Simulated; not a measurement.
# SiCOClH3, r2SCAN: a self-consistent calculation at fixed positions

Program: an electronic-structure code (development build), plane waves with its own PAW datasets. The system is an isolated atom, molecule or cluster in a periodic box.

## Input

Lengths are in Å, energies in eV and positions fractional. Keys for the starting density, mixing and convergence are left out.

```yaml
crystal:
  lattice:
    - [14.841892, 0.0, 0.0]
    - [0.0, 14.161635, 0.0]
    - [0.0, 0.0, 15.193872]
  atoms:
    - { symbol: Si, position: [0.461123941, 0.488968896, 0.472220199] }
    - { symbol: C, position: [0.553944691, 0.5388231, 0.53878591] }
    - { symbol: O, position: [0.548780428, 0.538941776, 0.620194872] }
    - { symbol: Cl, position: [0.415666568, 0.592511004, 0.379805128] }
    - { symbol: H, position: [0.493323286, 0.407488996, 0.424551399] }
    - { symbol: H, position: [0.388812319, 0.461822165, 0.529224654] }
    - { symbol: H, position: [0.611187681, 0.569798778, 0.507752498] }
kpoints:
  mp_grid: { grid: [1, 1, 1], shift: [0.0, 0.0, 0.0] }
magnetization:
  spin_polarized: false
scf:
  occupations: { method: fermi_dirac, width: 0.0289 }
  lower_state_search: "off"
hamiltonian:
  pseudopotentials: { kind: paw }
  xc: r2scan
basis:
  ecutwfc: 500
```

## Result

- Free energy: -2590.3107 eV per cell, -370.0444 eV per atom (its zero depends on the PAW datasets)
- Energy extrapolated to zero smearing: -2590.3107 eV per cell
- Valence electrons: 24
- k-points at the start of the run: 1
- Spin: not polarised

Electrons near each atom are the smooth valence density's integral over a sphere (radii in Å: Si 1.40, C 1.06, O 0.95, Cl 1.28, H 0.66). The spheres may overlap, only waves up to 11 Å⁻¹ are summed, and the values aren't ionic charges.

| Atom | Electrons |
|---|---|
| Si 1 | 4.21 |
| C 2 | 4.91 |
| O 3 | 5.87 |
| Cl 4 | 6.25 |
| H 5 | 0.75 |
| H 6 | 0.76 |
| H 7 | 0.92 |

Long-wave Fourier components of the smooth valence density, as its integral over the cell times exp(-iG·r), in electrons:

| h k l | d, Å | Re | Im |
|---|---|---|---|
| 0 0 1 | 15.194 | -19.5 | -0.46 |
| 1 0 0 | 14.842 | -21.3 | -1.35 |
| 0 1 0 | 14.162 | -21.6 | 5.56 |
| 1 0 1 | 10.617 | 13.4 | 0.88 |
| 1 0 -1 | 10.617 | 21.3 | 0.83 |
| 0 1 1 | 10.360 | 18.7 | -4.37 |
| 0 1 -1 | 10.360 | 16.6 | -3.76 |
| 1 1 0 | 10.246 | 19.9 | -3.95 |
| 1 -1 0 | 10.246 | 18.6 | 5.58 |
| 1 1 1 | 8.495 | -13.3 | 1.98 |
| 1 1 -1 | 8.495 | -18.7 | 4.00 |
| 1 -1 1 | 8.495 | -11.3 | -1.73 |
| 1 -1 -1 | 8.495 | -19.6 | -6.21 |
| 0 0 2 | 7.597 | 9.03 | 0.24 |

This state isn't known to be the ground state.
